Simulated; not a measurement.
# Cu4Yb4As8, PBE: a self-consistent calculation at fixed positions

Program: an electronic-structure code (development build), plane waves with its own PAW datasets. The cell is a slab in vacuum. It was generated, and needn't be a real material.

## Input

Lengths are in Å, energies in eV and positions fractional. Keys for the starting density, mixing and convergence are left out.

```yaml
crystal:
  lattice:
    - [9.763782, 0.0, 0.0]
    - [0.012604, 3.854624, 0.0]
    - [0.0, 0.0, 17.753386]
  atoms:
    - { symbol: Cu, position: [0.51388, 0.829052, 0.047861] }
    - { symbol: Cu, position: [0.520459, 0.730754, 0.275343] }
    - { symbol: Cu, position: [0.493804, 0.31792, 0.155697] }
    - { symbol: Cu, position: [0.482355, 0.295475, 0.384864] }
    - { symbol: Yb, position: [0.222265, 0.250304, 0.061614] }
    - { symbol: Yb, position: [0.252325, 0.190215, 0.284855] }
    - { symbol: Yb, position: [0.760599, 0.7568, 0.168722] }
    - { symbol: Yb, position: [0.771485, 0.826248, 0.370962] }
    - { symbol: As, position: [0.990981, 0.696702, 0.044005] }
    - { symbol: As, position: [0.001043, 0.730234, 0.278517] }
    - { symbol: As, position: [0.968973, 0.189496, 0.163619] }
    - { symbol: As, position: [0.022198, 0.264024, 0.372179] }
    - { symbol: As, position: [0.355405, 0.78867, 0.159207] }
    - { symbol: As, position: [0.319583, 0.728169, 0.381558] }
    - { symbol: As, position: [0.653959, 0.222389, 0.055055] }
    - { symbol: As, position: [0.657819, 0.226086, 0.274892] }
kpoints:
  mp_grid: { grid: [2, 5, 1], shift: [0.5, 0.0, 0.0] }
magnetization:
  spin_polarized: false
scf:
  occupations: { method: fermi_dirac }
  lower_state_search: "off"
hamiltonian:
  pseudopotentials: { kind: paw }
  xc: pbe
basis:
  ecutwfc: 420
```

## Result

- Free energy: -120533.0233 eV per cell, -7533.3140 eV per atom (its zero depends on the PAW datasets)
- Energy extrapolated to zero smearing: -120532.7448 eV per cell
- Valence electrons: 292
- k-points at the start of the run: 5
- Spin: not polarised

Electrons near each atom are the smooth valence density's integral over a sphere (radii in Å: Cu 1.40, Yb 1.40, As 1.40). The spheres may overlap, only waves up to 11 Å⁻¹ are summed, and the values aren't ionic charges.

| Atom | Electrons |
|---|---|
| Cu 1 | 18.78 |
| Cu 2 | 18.80 |
| Cu 3 | 18.88 |
| Cu 4 | 18.49 |
| Yb 5 | 22.04 |
| Yb 6 | 22.20 |
| Yb 7 | 22.18 |
| Yb 8 | 22.13 |
| As 9 | 13.81 |
| As 10 | 14.14 |
| As 11 | 13.98 |
| As 12 | 14.05 |
| As 13 | 14.33 |
| As 14 | 14.15 |
| As 15 | 14.33 |
| As 16 | 14.43 |

Long-wave Fourier components of the smooth valence density, as its integral over the cell times exp(-iG·r), in electrons:

| h k l | d, Å | Re | Im |
|---|---|---|---|
| 0 0 1 | 17.753 | 41.1 | -206 |
| 1 0 0 | 9.764 | -39.2 | 2.31 |
| 0 0 2 | 8.877 | -40.0 | -10.7 |
| 1 0 1 | 8.555 | -2.01 | 26.5 |
| 1 0 -1 | 8.555 | -11.7 | -29.2 |
| 1 0 2 | 6.568 | 8.52 | -2.03 |
| 1 0 -2 | 6.568 | 1.50 | -14.2 |
| 0 0 3 | 5.918 | 48.4 | -52.1 |
| 1 0 3 | 5.061 | -3.73 | -5.62 |
| 1 0 -3 | 5.061 | 4.53 | -22.3 |
| 2 0 0 | 4.882 | 16.1 | 0.72 |
| 2 0 1 | 4.707 | 14.9 | -24.1 |
| 2 0 -1 | 4.707 | 3.17 | -9.21 |
| 0 0 4 | 4.438 | -36.7 | -47.0 |

This state isn't known to be the ground state.
